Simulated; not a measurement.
# Co2La2Ge2, PBE: a self-consistent calculation at fixed positions

Program: an electronic-structure code (development build), plane waves with its own PAW datasets. The cell is strained, with displaced atoms. It was generated, and needn't be a real material.

## Input

Lengths are in Å, energies in eV and positions fractional. Keys for the starting density, mixing and convergence are left out.

```yaml
crystal:
  lattice:
    - [4.277555, 0.050952, 0.04277]
    - [0.050952, 4.14111, -0.039382]
    - [0.071671, -0.065993, 7.1363]
  atoms:
    - { symbol: Co, position: [0.042683, 0.043781, 0.022432] }
    - { symbol: Co, position: [0.563722, 0.539483, 0.989924] }
    - { symbol: La, position: [0.956531, 0.489656, 0.351887] }
    - { symbol: La, position: [0.477838, 0.004853, 0.623385] }
    - { symbol: Ge, position: [0.01065, 0.458425, 0.803888] }
    - { symbol: Ge, position: [0.523302, 0.018267, 0.170025] }
kpoints:
  mp_grid: { grid: [4, 4, 3], shift: [0.0, 0.0, 0.5] }
magnetization:
  spin_polarized: false
scf:
  occupations: { method: fermi_dirac }
  lower_state_search: "off"
hamiltonian:
  pseudopotentials: { kind: paw }
  xc: pbe
basis:
  ecutwfc: 420
```

## Result

- Free energy: -31344.5370 eV per cell, -5224.0895 eV per atom (its zero depends on the PAW datasets)
- Energy extrapolated to zero smearing: -31344.4239 eV per cell
- Valence electrons: 84
- k-points at the start of the run: 26
- Spin: not polarised

Electrons near each atom are the smooth valence density's integral over a sphere (radii in Å: Co 1.39, La 1.40, Ge 1.40). The spheres may overlap, only waves up to 11 Å⁻¹ are summed, and the values aren't ionic charges.

| Atom | Electrons |
|---|---|
| Co 1 | 16.67 |
| Co 2 | 16.64 |
| La 3 | 8.32 |
| La 4 | 8.28 |
| Ge 5 | 13.11 |
| Ge 6 | 13.26 |

Long-wave Fourier components of the smooth valence density, as the integral over the cell of the density times exp(-iG·r), in electrons:

| h k l | d, Å | Re | Im |
|---|---|---|---|
| 0 0 1 | 7.134 | 30.7 | -1.29 |
| 1 0 0 | 4.276 | 0.58 | 3.58 |
| 0 1 0 | 4.140 | 0.20 | -5.23 |
| 1 0 1 | 3.701 | 2.61 | 10.8 |
| 1 0 -1 | 3.635 | -3.29 | -6.97 |
| 0 1 -1 | 3.611 | 0.25 | 12.3 |
| 0 0 2 | 3.567 | 11.1 | -4.65 |
| 0 1 1 | 3.551 | 1.48 | -15.3 |
| 1 1 0 | 3.011 | -5.77 | -15.3 |
| 1 -1 0 | 2.938 | -1.28 | 0.19 |
| 1 1 1 | 2.775 | 19.6 | -13.4 |
| 1 1 -1 | 2.774 | 14.2 | -10.7 |
| 1 0 2 | 2.767 | -4.51 | 16.4 |
| 1 -1 1 | 2.744 | 18.2 | -0.57 |

This state isn't known to be the ground state. Spin polarisation was switched off, and a magnetic state may lie much lower.
